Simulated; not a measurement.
# Mo2Cl6, r2SCAN with spin-orbit coupling: a self-consistent calculation at fixed positions

Program: an electronic-structure code (development build), plane waves with its own PAW datasets. The cell is strained, with displaced atoms. It was generated, and needn't be a real material.

## Input

Lengths are in Å, energies in eV and positions fractional. Keys for the starting density, mixing and convergence are left out.

```yaml
crystal:
  lattice:
    - [3.091779, 4.817952, 0.083122]
    - [2.905403, -4.70144, -0.008512]
    - [3.993423, 0.022698, -5.968889]
  atoms:
    - { symbol: Mo, position: [0.148125, 0.881802, 0.000863] }
    - { symbol: Mo, position: [0.859064, 0.147038, 0.9875] }
    - { symbol: Cl, position: [0.68367, 0.337847, 0.747305] }
    - { symbol: Cl, position: [0.677406, 0.310577, 0.216651] }
    - { symbol: Cl, position: [0.313015, 0.664412, 0.252167] }
    - { symbol: Cl, position: [0.322401, 0.650283, 0.779913] }
    - { symbol: Cl, position: [0.001177, 0.02475, 0.703004] }
    - { symbol: Cl, position: [0.958409, 0.983545, 0.29058] }
kpoints:
  mp_grid: { grid: [4, 4, 3], shift: [0.5, 0.0, 0.5] }
magnetization:
  noncollinear: true
  spin_orbit: true
scf:
  occupations: { method: fermi_dirac }
hamiltonian:
  pseudopotentials: { kind: paw_fr }
  xc: r2scan
basis:
  ecutwfc: 500
```

## Result

- Free energy: -16430.1760 eV per cell, -2053.7720 eV per atom (its zero depends on the PAW datasets)
- Energy extrapolated to zero smearing: -16430.0987 eV per cell
- Valence electrons: 70
- k-points at the start of the run: 24
- Spin: spinor wavefunctions, with every site's spin moment under 0.01 μB

Electrons near each atom are the smooth valence density's integral over a sphere (radii in Å: Mo 1.40, Cl 1.28). The spheres may overlap, only waves up to 11 Å⁻¹ are summed, and the values aren't ionic charges.

| Atom | Electrons |
|---|---|
| Mo 1 | 12.42 |
| Mo 2 | 12.69 |
| Cl 3 | 6.26 |
| Cl 4 | 6.32 |
| Cl 5 | 6.23 |
| Cl 6 | 6.27 |
| Cl 7 | 6.26 |
| Cl 8 | 6.29 |

Long-wave Fourier components of the smooth valence density, as the integral over the cell of the density times exp(-iG·r), in electrons:

| h k l | d, Å | Re | Im |
|---|---|---|---|
| 0 0 1 | 6.017 | 22.3 | 0.80 |
| 1 0 1 | 4.936 | 9.83 | -0.03 |
| 0 1 1 | 4.803 | 12.6 | -2.21 |
| 1 -1 0 | 4.756 | -5.23 | 2.01 |
| 1 0 0 | 4.522 | 14.2 | 0.92 |
| 0 1 0 | 4.365 | 13.5 | -2.07 |
| 1 -1 -1 | 3.765 | -5.68 | -1.34 |
| 1 -1 1 | 3.699 | -6.67 | 0.29 |
| 1 0 2 | 3.363 | 11.4 | -0.56 |
| 0 1 2 | 3.344 | 9.76 | -0.24 |
| 0 0 2 | 3.009 | -4.15 | 0.70 |
| 1 0 -1 | 2.988 | 6.92 | -0.73 |
| 1 1 1 | 2.962 | 16.8 | -1.02 |
| 0 1 -1 | 2.925 | 6.25 | -0.51 |

A later search on this cell and these settings reached a state 124 meV per atom lower, so the state above isn't the ground state.
